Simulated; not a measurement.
# Li4P2O6, a composed functional: a self-consistent calculation at fixed positions

Program: an electronic-structure code (development build), plane waves with its own PAW datasets. The cell is a slab in vacuum. It was generated, and needn't be a real material.

## Input

Lengths are in Å, energies in eV and positions fractional. Keys for the starting density, mixing and convergence are left out.

```yaml
crystal:
  lattice:
    - [5.188255, 0.0, 0.0]
    - [2.384172, 6.096582, 0.0]
    - [0.0, 0.0, 20.31265052]
  atoms:
    - { symbol: Li, position: [0.823098, 0.1896, 0.41845844] }
    - { symbol: Li, position: [0.677879, 0.459449, 0.55871345] }
    - { symbol: Li, position: [0.613645, 0.980532, 0.58154156] }
    - { symbol: Li, position: [0.74923, 0.705081, 0.44401169] }
    - { symbol: P, position: [0.186098, 0.84272, 0.51524192] }
    - { symbol: P, position: [0.260413, 0.325207, 0.48581201] }
    - { symbol: O, position: [0.026014, 0.899922, 0.5754048] }
    - { symbol: O, position: [0.388904, 0.273739, 0.42883793] }
    - { symbol: O, position: [0.460758, 0.780603, 0.5229281] }
    - { symbol: O, position: [0.049259, 0.855109, 0.45237189] }
    - { symbol: O, position: [0.973341, 0.384747, 0.48341904] }
    - { symbol: O, position: [0.381999, 0.307768, 0.54756929] }
kpoints:
  mp_grid: { grid: [4, 3, 1], shift: [0.0, 0.5, 0.0] }
magnetization:
  spin_polarized: false
scf:
  occupations: { method: fermi_dirac, width: 0.0157 }
  lower_state_search: "off"
hamiltonian:
  pseudopotentials: { kind: paw }
  xc: { exchange: rpw86, correlation: pbe }
efield:
  axis: 3
  dipole_correction: true
  amplitude: -0.041
basis:
  ecutwfc: 420
```

## Result

- Free energy: -5802.0408 eV per cell, -483.5034 eV per atom (its zero depends on the PAW datasets)
- Energy extrapolated to zero smearing: -5802.0396 eV per cell
- Valence electrons: 58
- k-points at the start of the run: 7
- Spin: not polarised

Electrons near each atom are the smooth valence density's integral over a sphere (radii in Å: Li 1.40, P 1.39, O 0.95). The spheres may overlap, only waves up to 11 Å⁻¹ are summed, and the values aren't ionic charges.

| Atom | Electrons |
|---|---|
| Li 1 | 2.62 |
| Li 2 | 2.71 |
| Li 3 | 2.78 |
| Li 4 | 2.68 |
| P 5 | 10.51 |
| P 6 | 11.35 |
| O 7 | 5.93 |
| O 8 | 6.11 |
| O 9 | 6.12 |
| O 10 | 5.94 |
| O 11 | 6.05 |
| O 12 | 6.03 |

Long-wave Fourier components of the smooth valence density, as its integral over the cell times exp(-iG·r), in electrons:

| h k l | d, Å | Re | Im |
|---|---|---|---|
| 0 0 1 | 20.313 | -54.3 | 0.47 |
| 0 0 2 | 10.156 | 44.2 | -0.79 |
| 0 0 3 | 6.771 | -30.2 | 0.87 |
| 0 1 0 | 6.097 | 2.70 | -1.70 |
| 0 1 1 | 5.839 | -5.04 | 3.30 |
| 0 1 -1 | 5.839 | 1.08 | -0.55 |
| 0 1 2 | 5.227 | 5.22 | -3.73 |
| 0 1 -2 | 5.227 | -5.13 | 2.72 |
| 0 0 4 | 5.078 | 15.4 | -0.73 |
| 1 0 0 | 4.832 | 1.92 | -8.75 |
| 1 1 0 | 4.714 | 1.52 | 5.54 |
| 1 0 1 | 4.701 | -1.76 | 7.35 |
| 1 0 -1 | 4.701 | -1.86 | 9.65 |
| 1 1 1 | 4.592 | -0.58 | -2.69 |

This state isn't known to be the ground state.
